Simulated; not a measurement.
# N2Gd, PBE: a self-consistent calculation at fixed positions

Program: an electronic-structure code (development build), plane waves with its own PAW datasets. The cell is a known structure type with other elements put in, at an estimated volume. It was generated, and needn't be a real material.

## Input

Lengths are in Å, energies in eV and positions fractional. Keys for the starting density, mixing and convergence are left out.

```yaml
crystal:
  lattice:
    - [1.691425, 2.92963, 0.0]
    - [-1.691425, 2.92963, 0.0]
    - [0.0, 0.0, 4.01656]
  atoms:
    - { symbol: "N", position: [0.3333, 0.3334, 0.5] }
    - { symbol: "N", position: [0.6666, 0.6667, 0.5] }
    - { symbol: Gd, position: [0.0, 0.0, 0.0] }
kpoints:
  mp_grid: { grid: [6, 6, 5], shift: [0.0, 0.0, 0.0] }
magnetization:
  spin_polarized: false
scf:
  occupations: { method: gaussian, width: 0.0175 }
  lower_state_search: "off"
hamiltonian:
  pseudopotentials: { kind: paw }
  xc: pbe
basis:
  ecutwfc: 420
```

## Result

- Free energy: -10090.9707 eV per cell, -3363.6569 eV per atom (its zero depends on the PAW datasets)
- Energy extrapolated to zero smearing: -10090.9680 eV per cell
- Valence electrons: 28
- k-points at the start of the run: 39
- Spin: not polarised

Electrons near each atom are the smooth valence density's integral over a sphere (radii in Å: N 1.02, Gd 1.40). The spheres may overlap, only waves up to 11 Å⁻¹ are summed, and the values aren't ionic charges.

| Atom | Electrons |
|---|---|
| N 1 | 4.50 |
| N 2 | 4.50 |
| Gd 3 | 15.87 |

Long-wave Fourier components of the smooth valence density, as its integral over the cell times exp(-iG·r), in electrons:

| h k l | d, Å | Re | Im |
|---|---|---|---|
| 0 0 1 | 4.017 | 5.01 | 0.00 |
| 0 1 0 | 2.930 | 7.07 | 0.00 |
| 1 0 0 | 2.930 | 7.07 | 0.00 |
| 1 1 0 | 2.930 | 7.07 | 0.00 |
| 0 1 1 | 2.367 | 10.9 | 0.00 |
| 0 1 -1 | 2.367 | 10.9 | 0.00 |
| 1 0 1 | 2.367 | 10.9 | 0.00 |
| 1 0 -1 | 2.367 | 10.9 | 0.00 |
| 1 1 1 | 2.367 | 10.9 | 0.00 |
| 1 1 -1 | 2.367 | 10.9 | 0.00 |
| 0 0 2 | 2.008 | 10.3 | 0.00 |
| 1 -1 0 | 1.691 | 7.79 | 0.00 |
| 2 1 0 | 1.691 | 7.79 | 0.00 |
| 1 2 0 | 1.691 | 7.79 | 0.00 |

A later search on this cell and these settings reached a state 4.1 meV per atom lower, so the state above isn't the ground state.
